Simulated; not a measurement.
# Re2Cd2O8, LDA with spin-orbit coupling: a self-consistent calculation at fixed positions

Program: an electronic-structure code (development build), plane waves with its own PAW datasets. The cell is a known structure type with other elements put in, at an estimated volume. It was generated, and needn't be a real material.

## Input

Lengths are in Å, energies in eV and positions fractional. Keys for the starting density, mixing and convergence are left out.

```yaml
crystal:
  lattice:
    - [0.0, 5.545148, 0.0]
    - [5.545148, 0.0, 0.0]
    - [2.772574, 2.772574, -6.086203]
  atoms:
    - { symbol: Re, position: [0.375, 0.125, 0.75] }
    - { symbol: Re, position: [0.625, 0.875, 0.25] }
    - { symbol: Cd, position: [0.125, 0.375, 0.25] }
    - { symbol: Cd, position: [0.875, 0.625, 0.75] }
    - { symbol: O, position: [0.42408, 0.27248, 0.91624] }
    - { symbol: O, position: [0.77248, 0.65968, 0.41624] }
    - { symbol: O, position: [0.15968, 0.81128, 0.91624] }
    - { symbol: O, position: [0.31128, 0.92408, 0.41624] }
    - { symbol: O, position: [0.57592, 0.72752, 0.08376] }
    - { symbol: O, position: [0.22752, 0.34032, 0.58376] }
    - { symbol: O, position: [0.84032, 0.18872, 0.08376] }
    - { symbol: O, position: [0.68872, 0.07592, 0.58376] }
kpoints:
  mp_grid: { grid: [4, 4, 3], shift: [0.5, 0.5, 0.0] }
magnetization:
  noncollinear: true
  spin_orbit: true
scf:
  occupations: { method: fermi_dirac, width: 0.0201 }
hamiltonian:
  pseudopotentials: { kind: paw_fr }
  xc: lda
total_charge: -1
basis:
  ecutwfc: 420
```

## Result

- Free energy: -41935.8298 eV per cell, -3494.6525 eV per atom (its zero depends on the PAW datasets)
- Energy extrapolated to zero smearing: -41935.8225 eV per cell
- Valence electrons: 119
- k-points at the start of the run: 24
- Spin: spinor wavefunctions, with every site's spin moment under 0.01 μB

Electrons near each atom are the smooth valence density's integral over a sphere (radii in Å: Re 1.40, Cd 1.40, O 0.95). The spheres may overlap, only waves up to 11 Å⁻¹ are summed, and the values aren't ionic charges.

| Atom | Electrons |
|---|---|
| Re 1 | 15.14 |
| Re 2 | 15.14 |
| Cd 3 | 18.53 |
| Cd 4 | 18.53 |
| O 5 | 5.66 |
| O 6 | 5.66 |
| O 7 | 5.66 |
| O 8 | 5.66 |
| O 9 | 5.66 |
| O 10 | 5.66 |
| O 11 | 5.66 |
| O 12 | 5.66 |

Long-wave Fourier components of the smooth valence density, as its integral over the cell times exp(-iG·r), in electrons:

| h k l | d, Å | Re | Im |
|---|---|---|---|
| 0 1 0 | 5.046 | -1.40 | 0.00 |
| 0 1 1 | 5.046 | -1.40 | 0.00 |
| 1 0 0 | 5.046 | 1.40 | 0.00 |
| 1 0 1 | 5.046 | -1.40 | 0.00 |
| 1 1 0 | 3.296 | -47.5 | 0.00 |
| 1 1 2 | 3.296 | 47.5 | 0.00 |
| 1 -1 1 | 3.296 | 47.5 | 0.00 |
| 1 -1 -1 | 3.296 | -47.5 | 0.00 |
| 0 1 2 | 3.275 | 0.46 | 0.00 |
| 0 1 -1 | 3.275 | 0.46 | 0.00 |
| 1 0 2 | 3.275 | -0.46 | 0.00 |
| 1 0 -1 | 3.275 | 0.46 | 0.00 |
| 0 0 2 | 3.043 | -25.7 | 0.00 |
| 0 2 1 | 2.773 | 22.5 | 0.00 |

This state isn't known to be the ground state.
